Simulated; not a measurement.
# KAg2NiSe4, r2SCAN: a self-consistent calculation at fixed positions

Program: an electronic-structure code (development build), plane waves with its own PAW datasets. The cell is a known structure type with other elements put in, then strained and with its atoms displaced. It was generated, and needn't be a real material.

## Input

Lengths are in Å, energies in eV and positions fractional. Keys for the starting density, mixing and convergence are left out.

```yaml
crystal:
  lattice:
    - [-3.397711, 3.355421, 4.079426]
    - [3.377696, -3.285596, 4.006326]
    - [3.445931, 3.333816, -4.022611]
  atoms:
    - { symbol: K, position: [0.453829, 0.465134, 0.003576] }
    - { symbol: Ag, position: [0.778454, 0.258809, 0.50525] }
    - { symbol: Ag, position: [0.271867, 0.760419, 0.494102] }
    - { symbol: Ni, position: [0.007751, 0.986424, 0.00871] }
    - { symbol: Se, position: [0.288802, 0.326749, 0.359388] }
    - { symbol: Se, position: [0.652856, 0.010438, 0.987249] }
    - { symbol: Se, position: [0.944936, 0.936001, 0.582903] }
    - { symbol: Se, position: [0.976516, 0.66112, 0.944188] }
kpoints:
  mp_grid: { grid: [4, 4, 4], shift: [0.5, 0.5, 0.5] }
magnetization:
  spin_polarized: false
scf:
  occupations: { method: fermi_dirac }
  lower_state_search: "off"
hamiltonian:
  pseudopotentials: { kind: paw }
  xc: r2scan
basis:
  ecutwfc: 500
```

## Result

- Free energy: -44508.3545 eV per cell, -5563.5443 eV per atom (its zero depends on the PAW datasets)
- Energy extrapolated to zero smearing: -44508.2729 eV per cell
- Valence electrons: 129
- k-points at the start of the run: 32
- Spin: not polarised

Electrons near each atom are the smooth valence density's integral over a sphere (radii in Å: K 1.40, Ag 1.40, Ni 1.38, Se 1.40). The spheres may overlap, only waves up to 11 Å⁻¹ are summed, and the values aren't ionic charges.

| Atom | Electrons |
|---|---|
| K 1 | 7.88 |
| Ag 2 | 18.09 |
| Ag 3 | 18.08 |
| Ni 4 | 19.03 |
| Se 5 | 15.31 |
| Se 6 | 15.14 |
| Se 7 | 15.04 |
| Se 8 | 15.83 |

Long-wave Fourier components of the smooth valence density, as its integral over the cell times exp(-iG·r), in electrons:

| h k l | d, Å | Re | Im |
|---|---|---|---|
| 1 0 -1 | 5.227 | 20.0 | 2.39 |
| 0 1 0 | 5.201 | 22.2 | 3.78 |
| 1 0 0 | 5.197 | 25.5 | 1.72 |
| 0 1 -1 | 5.110 | 23.8 | 3.89 |
| 0 0 1 | 4.811 | -3.27 | 0.93 |
| 1 -1 0 | 4.742 | 3.77 | 2.09 |
| 1 1 -1 | 4.042 | -23.0 | 9.45 |
| 1 -1 -1 | 3.412 | 12.6 | -0.31 |
| 1 -1 1 | 3.344 | 22.9 | -12.3 |
| 1 1 0 | 3.108 | 30.4 | 30.3 |
| 2 0 -1 | 3.100 | 47.3 | -37.7 |
| 1 1 -2 | 3.082 | 45.2 | 37.9 |
| 0 2 -1 | 3.053 | 40.3 | -28.9 |
| 0 1 1 | 2.862 | -3.03 | 17.0 |

This state isn't known to be the ground state.
